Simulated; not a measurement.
# As4Ag2Nd2, a composed functional +U: a self-consistent calculation at fixed positions

Program: an electronic-structure code (development build), plane waves with its own PAW datasets. The cell is strained, with displaced atoms. It was generated, and needn't be a real material.

## Input

Lengths are in Å, energies in eV and positions fractional. Keys for the starting density, mixing and convergence are left out.

```yaml
crystal:
  lattice:
    - [4.080759, 0.058602, 0.013925]
    - [0.059179, 4.005133, -0.041447]
    - [0.036448, -0.107425, 10.335117]
  atoms:
    - { symbol: As, position: [0.308751, 0.318689, 0.163744] }
    - { symbol: As, position: [0.7914, 0.786491, 0.823155] }
    - { symbol: Ag, position: [0.286415, 0.738422, 0.016949] }
    - { symbol: Ag, position: [0.66492, 0.205943, 0.017037] }
    - { symbol: Nd, position: [0.260017, 0.348437, 0.713355] }
    - { symbol: Nd, position: [0.724703, 0.762065, 0.253983] }
    - { symbol: As, position: [0.2306, 0.753306, 0.492232] }
    - { symbol: As, position: [0.780417, 0.291819, 0.500186] }
kpoints:
  mp_grid: { grid: [5, 5, 2], shift: [0.0, 0.0, 0.5] }
magnetization:
  spin_polarized: false
scf:
  occupations: { method: fermi_dirac }
hamiltonian:
  pseudopotentials: { kind: paw }
  xc: { exchange: r2scan, correlation: pbesol }
  hubbard:
    projectors: all-electron-ortho-atomic
    sites: [{ species: Nd, l: f, u_eff: 4.73 }]
basis:
  ecutwfc: 500
```

## Result

- Free energy: -49412.2118 eV per cell, -6176.5265 eV per atom (its zero depends on the PAW datasets)
- Energy extrapolated to zero smearing: -49412.1053 eV per cell
- Valence electrons: 126
- k-points at the start of the run: 25
- Spin: not polarised

Electrons near each atom are the smooth valence density's integral over a sphere (radii in Å: As 1.40, Ag 1.40, Nd 1.40). The spheres may overlap, only waves up to 11 Å⁻¹ are summed, and the values aren't ionic charges.

| Atom | Electrons |
|---|---|
| As 1 | 14.91 |
| As 2 | 14.21 |
| Ag 3 | 18.45 |
| Ag 4 | 18.60 |
| Nd 5 | 11.57 |
| Nd 6 | 11.63 |
| As 7 | 14.05 |
| As 8 | 14.03 |

Eigenvalues of the Hubbard occupation matrices (for one spin):

- Nd 5 4f: 0.01 0.01 0.01 0.01 0.01 0.65 0.99
- Nd 6 4f: 0.01 0.01 0.01 0.01 0.01 0.68 0.99

Long-wave Fourier components of the smooth valence density, as its integral over the cell times exp(-iG·r), in electrons:

| h k l | d, Å | Re | Im |
|---|---|---|---|
| 0 0 1 | 10.333 | 18.1 | -4.34 |
| 0 0 2 | 5.167 | 23.9 | -11.0 |
| 1 0 0 | 4.079 | -10.6 | -1.53 |
| 0 1 0 | 4.003 | -6.58 | 3.35 |
| 1 0 1 | 3.804 | -18.6 | 7.80 |
| 1 0 -1 | 3.785 | -11.3 | -8.61 |
| 0 1 -1 | 3.759 | 8.97 | 0.30 |
| 0 1 1 | 3.707 | 1.73 | 1.93 |
| 0 0 3 | 3.444 | -11.8 | -11.2 |
| 1 0 2 | 3.213 | -24.2 | 4.10 |
| 0 1 -2 | 3.197 | 24.3 | -9.98 |
| 1 0 -2 | 3.190 | 14.9 | -11.7 |
| 0 1 2 | 3.133 | -16.4 | 4.22 |
| 1 1 0 | 2.900 | 12.7 | 18.9 |

This state isn't known to be the ground state.
